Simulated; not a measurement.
# Se2Ho2, PBE: a self-consistent calculation at fixed positions

Program: an electronic-structure code (development build), plane waves with its own PAW datasets. The cell is a known structure type with other elements put in, at an estimated volume. It was generated, and needn't be a real material.

## Input

Lengths are in Å, energies in eV and positions fractional. Keys for the starting density, mixing and convergence are left out.

```yaml
crystal:
  lattice:
    - [2.80892048, 5.61784096, 2.80892048]
    - [2.80892048, 0.0, 2.80892048]
    - [-2.80892048, 0.0, 2.80892048]
  atoms:
    - { symbol: Se, position: [0.0, 0.0, 0.0] }
    - { symbol: Se, position: [0.5, 0.0, 0.5] }
    - { symbol: Ho, position: [0.0, 0.5, 0.5], spin: 4.0 }
    - { symbol: Ho, position: [0.5, 0.5, 0.0], spin: -4.0 }
kpoints:
  mp_grid: { grid: [3, 6, 5], shift: [0.0, 0.0, 0.0] }
magnetization:
  spin_polarized: true
scf:
  occupations: { method: fermi_dirac }
hamiltonian:
  pseudopotentials: { kind: paw }
  xc: pbe
basis:
  ecutwfc: 420
```

## Result

- Free energy: -33584.3203 eV per cell, -8396.0801 eV per atom (its zero depends on the PAW datasets)
- Energy extrapolated to zero smearing: -33584.2204 eV per cell
- Valence electrons: 74
- k-points at the start of the run: 46 (the crystal's symmetry wasn't imposed)
- Spin: collinear
- Total spin moment of the cell: about 0.0 μB

Electrons near each atom are the smooth valence density's integral over a sphere (radii in Å: Se 1.40, Ho 1.40). The spheres may overlap, only waves up to 11 Å⁻¹ are summed, and the values aren't ionic charges. The spin moments are the program's own, from other spheres that don't overlap.

| Atom | Electrons | Spin moment, μB |
|---|---|---|
| Se 1 | 15.29 | 0.00 |
| Se 2 | 15.29 | 0.00 |
| Ho 3 | 19.05 | 3.39 |
| Ho 4 | 19.05 | -3.39 |

Long-wave Fourier components of the smooth valence density, as its integral over the cell times exp(-iG·r), in electrons:

| h k l | d, Å | Re | Im |
|---|---|---|---|
| 0 1 0 | 3.244 | -5.59 | 0.00 |
| 1 0 1 | 3.244 | -5.59 | 0.00 |
| 1 0 -1 | 3.244 | -5.59 | 0.00 |
| 2 1 0 | 3.244 | -5.59 | 0.00 |
| 1 1 1 | 2.809 | 46.8 | 0.00 |
| 1 1 -1 | 2.809 | 46.8 | 0.00 |
| 2 0 0 | 2.809 | 46.8 | 0.00 |
| 0 0 2 | 1.986 | 34.0 | 0.00 |
| 1 -1 1 | 1.986 | 34.1 | 0.00 |
| 1 -1 -1 | 1.986 | 34.1 | 0.00 |
| 2 2 0 | 1.986 | 34.1 | 0.00 |
| 3 1 1 | 1.986 | 34.1 | 0.00 |
| 3 1 -1 | 1.986 | 34.1 | 0.00 |
| 0 1 2 | 1.694 | -2.05 | 0.00 |

This state isn't known to be the ground state. An open f shell has many self-consistent states, and a run often ends in a higher one.
